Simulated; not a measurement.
# Cl2Ir2Br2, PBE: a self-consistent calculation at fixed positions

Program: an electronic-structure code (development build), plane waves with its own PAW datasets. The cell is a known structure type with other elements put in, at an estimated volume. It was generated, and needn't be a real material.

## Input

Lengths are in Å, energies in eV and positions fractional. Keys for the starting density, mixing and convergence are left out.

```yaml
crystal:
  lattice:
    - [4.374237, 0.0, 0.0]
    - [0.0, 3.659729, 0.0]
    - [0.0, 0.0, 9.466378]
  atoms:
    - { symbol: Cl, position: [0.25, 0.25, 0.102] }
    - { symbol: Cl, position: [0.75, 0.75, 0.898] }
    - { symbol: Ir, position: [0.25, 0.75, 0.965] }
    - { symbol: Ir, position: [0.75, 0.25, 0.035] }
    - { symbol: Br, position: [0.25, 0.75, 0.32] }
    - { symbol: Br, position: [0.75, 0.25, 0.68] }
kpoints:
  mp_grid: { grid: [4, 5, 2], shift: [0.0, 0.0, 0.5] }
magnetization:
  spin_polarized: false
scf:
  occupations: { method: fermi_dirac }
  lower_state_search: "off"
hamiltonian:
  pseudopotentials: { kind: paw }
  xc: pbe
basis:
  ecutwfc: 420
```

## Result

- Free energy: -31588.1255 eV per cell, -5264.6876 eV per atom (its zero depends on the PAW datasets)
- Energy extrapolated to zero smearing: -31588.0606 eV per cell
- Valence electrons: 62
- k-points at the start of the run: 9
- Spin: not polarised

Electrons near each atom are the smooth valence density's integral over a sphere (radii in Å: Cl 1.28, Ir 1.40, Br 1.40). The spheres may overlap, only waves up to 11 Å⁻¹ are summed, and the values aren't ionic charges.

| Atom | Electrons |
|---|---|
| Cl 1 | 6.78 |
| Cl 2 | 6.78 |
| Ir 3 | 16.35 |
| Ir 4 | 16.35 |
| Br 5 | 5.94 |
| Br 6 | 5.94 |

Long-wave Fourier components of the smooth valence density, as its integral over the cell times exp(-iG·r), in electrons:

| h k l | d, Å | Re | Im |
|---|---|---|---|
| 0 0 1 | 9.466 | 35.9 | 0.00 |
| 0 0 2 | 4.733 | 21.0 | 0.00 |
| 1 0 1 | 3.971 | -7.71 | 0.00 |
| 1 0 -1 | 3.971 | 7.71 | 0.00 |
| 0 1 1 | 3.413 | -3.08 | 0.00 |
| 0 1 -1 | 3.413 | 3.08 | 0.00 |
| 1 0 2 | 3.212 | 6.66 | 0.00 |
| 1 0 -2 | 3.212 | -6.66 | 0.00 |
| 0 0 3 | 3.155 | 20.2 | 0.00 |
| 0 1 2 | 2.895 | -18.3 | 0.00 |
| 0 1 -2 | 2.895 | 18.3 | 0.00 |
| 1 1 0 | 2.807 | 17.5 | 0.00 |
| 1 -1 0 | 2.807 | -17.5 | 0.00 |
| 1 1 1 | 2.691 | 11.0 | 0.00 |

This state isn't known to be the ground state.
